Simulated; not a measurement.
# Na6O5Cr, a composed functional: a self-consistent calculation at fixed positions

Program: an electronic-structure code (development build), plane waves with its own PAW datasets. The cell is a known structure type with other elements put in, at an estimated volume. It was generated, and needn't be a real material.

## Input

Lengths are in Å, energies in eV and positions fractional. Keys for the starting density, mixing and convergence are left out.

```yaml
crystal:
  lattice:
    - [0.0, 0.0, 5.407809]
    - [3.758159, -3.758159, 2.703905]
    - [3.758159, 3.758159, -2.703905]
  atoms:
    - { symbol: Na, position: [0.283, 0.0, 0.586] }
    - { symbol: Na, position: [0.283, 0.414, 0.0] }
    - { symbol: Na, position: [0.697, 0.0, 0.414] }
    - { symbol: Na, position: [0.697, 0.586, 0.0] }
    - { symbol: O, position: [0.0, 0.272, 0.272] }
    - { symbol: O, position: [0.272, 0.728, 0.272] }
    - { symbol: O, position: [0.0, 0.728, 0.728] }
    - { symbol: O, position: [0.728, 0.272, 0.728] }
    - { symbol: O, position: [0.45, 0.0, 0.0] }
    - { symbol: Na, position: [0.75, 0.5, 0.5] }
    - { symbol: Na, position: [0.25, 0.5, 0.5] }
    - { symbol: Cr, position: [0.06, 0.0, 0.0] }
kpoints:
  mp_grid: { grid: [4, 4, 4], shift: [0.0, 0.0, 0.0] }
magnetization:
  spin_polarized: false
scf:
  occupations: { method: fermi_dirac }
  lower_state_search: "off"
hamiltonian:
  pseudopotentials: { kind: paw }
  xc: { exchange: b88, correlation: pbe }
basis:
  ecutwfc: 420
```

## Result

- Free energy: -15160.0473 eV per cell, -1263.3373 eV per atom (its zero depends on the PAW datasets)
- Energy extrapolated to zero smearing: -15159.8622 eV per cell
- Valence electrons: 98
- k-points at the start of the run: 13
- Spin: not polarised

Electrons near each atom are the smooth valence density's integral over a sphere (radii in Å: Na 1.40, O 0.95, Cr 1.40). The spheres may overlap, only waves up to 11 Å⁻¹ are summed, and the values aren't ionic charges.

| Atom | Electrons |
|---|---|
| Na 1 | 8.56 |
| Na 2 | 8.56 |
| Na 3 | 8.56 |
| Na 4 | 8.56 |
| O 5 | 5.62 |
| O 6 | 5.62 |
| O 7 | 5.62 |
| O 8 | 5.62 |
| O 9 | 5.58 |
| Na 10 | 8.76 |
| Na 11 | 8.76 |
| Cr 12 | 13.30 |

Long-wave Fourier components of the smooth valence density, as its integral over the cell times exp(-iG·r), in electrons:

| h k l | d, Å | Re | Im |
|---|---|---|---|
| 0 0 1 | 5.315 | 0.85 | 0.00 |
| 0 1 0 | 5.315 | 0.85 | 0.00 |
| 1 1 -1 | 4.390 | 6.55 | -6.33 |
| 1 0 0 | 4.390 | 6.55 | -6.33 |
| 1 0 -1 | 4.390 | 6.55 | -6.33 |
| 1 1 0 | 4.390 | 6.55 | -6.33 |
| 0 1 -1 | 3.758 | 5.64 | 0.00 |
| 0 1 1 | 3.758 | 5.64 | 0.00 |
| 1 1 -2 | 2.855 | 0.22 | -4.30 |
| 1 2 -1 | 2.855 | 0.22 | -4.30 |
| 1 0 1 | 2.855 | 0.22 | -4.30 |
| 1 0 -2 | 2.855 | 0.22 | -4.30 |
| 1 1 1 | 2.855 | 0.22 | -4.30 |
| 1 2 0 | 2.855 | 0.22 | -4.30 |

This state isn't known to be the ground state.
